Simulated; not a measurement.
# SnMn3Sb, r2SCAN with spin-orbit coupling: a self-consistent calculation at fixed positions

Program: an electronic-structure code (development build), plane waves with its own PAW datasets. The cell is a known structure type with other elements put in, then strained and with its atoms displaced. It was generated, and needn't be a real material.

## Input

Lengths are in Å, energies in eV and positions fractional. Keys for the starting density, mixing and convergence are left out.

```yaml
crystal:
  lattice:
    - [4.492056, 0.000325, -0.025923]
    - [0.000325, 4.398494, -0.042549]
    - [-0.025923, -0.042549, 4.440096]
  atoms:
    - { symbol: Sn, position: [0.007605, 0.994657, 0.008571] }
    - { symbol: Mn, position: [0.999835, 0.510536, 0.5119], spin: 4.5, spin_axis: [-0.00584, -0.00958, 0.99994] }
    - { symbol: Mn, position: [0.502915, 0.010674, 0.498028], spin: -4.5, spin_axis: [-0.00584, -0.00958, 0.99994] }
    - { symbol: Mn, position: [0.511987, 0.510914, 0.009374], spin: 4.5, spin_axis: [-0.00584, -0.00958, 0.99994] }
    - { symbol: Sb, position: [0.495346, 0.496387, 0.500103] }
kpoints:
  mp_grid: { grid: [4, 4, 4], shift: [0.0, 0.5, 0.5] }
magnetization:
  noncollinear: true
  spin_orbit: true
scf:
  occupations: { method: fermi_dirac }
hamiltonian:
  pseudopotentials: { kind: paw_fr }
  xc: r2scan
basis:
  ecutwfc: 500
```

## Result

- Free energy: -24219.1196 eV per cell, -4843.8239 eV per atom (its zero depends on the PAW datasets)
- Energy extrapolated to zero smearing: -24219.0784 eV per cell
- Valence electrons: 74
- k-points at the start of the run: 64
- Spin: spinor wavefunctions
- Total spin moment of the cell: about (0.0, 0.0, 3.5) μB

Electrons near each atom are the smooth valence density's integral over a sphere (radii in Å: Sn 1.40, Mn 1.40, Sb 1.40). The spheres may overlap, only waves up to 11 Å⁻¹ are summed, and the values aren't ionic charges. The spin moments are the program's own, under a smooth weight round each atom that overlaps its neighbours', so an atom can show some of a neighbour's spin and they needn't add up to the total.

| Atom | Electrons | Spin moment (x, y, z), μB |
|---|---|---|
| Sn 1 | 12.19 | 0.00, 0.00, -0.04 |
| Mn 2 | 14.72 | -0.02, -0.03, 3.25 |
| Mn 3 | 14.87 | 0.02, 0.03, -3.15 |
| Mn 4 | 14.79 | -0.02, -0.03, 3.20 |
| Sb 5 | 14.62 | 0.00, 0.00, 0.05 |

Long-wave Fourier components of the smooth valence density, as its integral over the cell times exp(-iG·r), in electrons:

| h k l | d, Å | Re | Im |
|---|---|---|---|
| 1 0 0 | 4.492 | -13.4 | 0.34 |
| 0 0 1 | 4.439 | -13.4 | -0.53 |
| 0 1 0 | 4.398 | -13.3 | 0.93 |
| 1 0 -1 | 3.176 | 7.22 | -0.65 |
| 0 1 -1 | 3.155 | 7.11 | 2.02 |
| 1 -1 0 | 3.143 | 7.11 | -1.96 |
| 1 1 0 | 3.142 | 7.04 | 0.44 |
| 1 0 1 | 3.139 | 7.19 | 1.58 |
| 0 1 1 | 3.095 | 6.95 | 0.48 |
| 1 1 -1 | 2.592 | 27.5 | -1.77 |
| 1 -1 1 | 2.572 | 27.3 | -1.09 |
| 1 -1 -1 | 2.558 | 27.2 | 1.92 |
| 1 1 1 | 2.539 | 26.8 | -4.73 |
| 2 0 0 | 2.246 | 37.8 | -1.74 |

A later search on this cell and these settings reached a lower state, so the state above isn't the ground state.
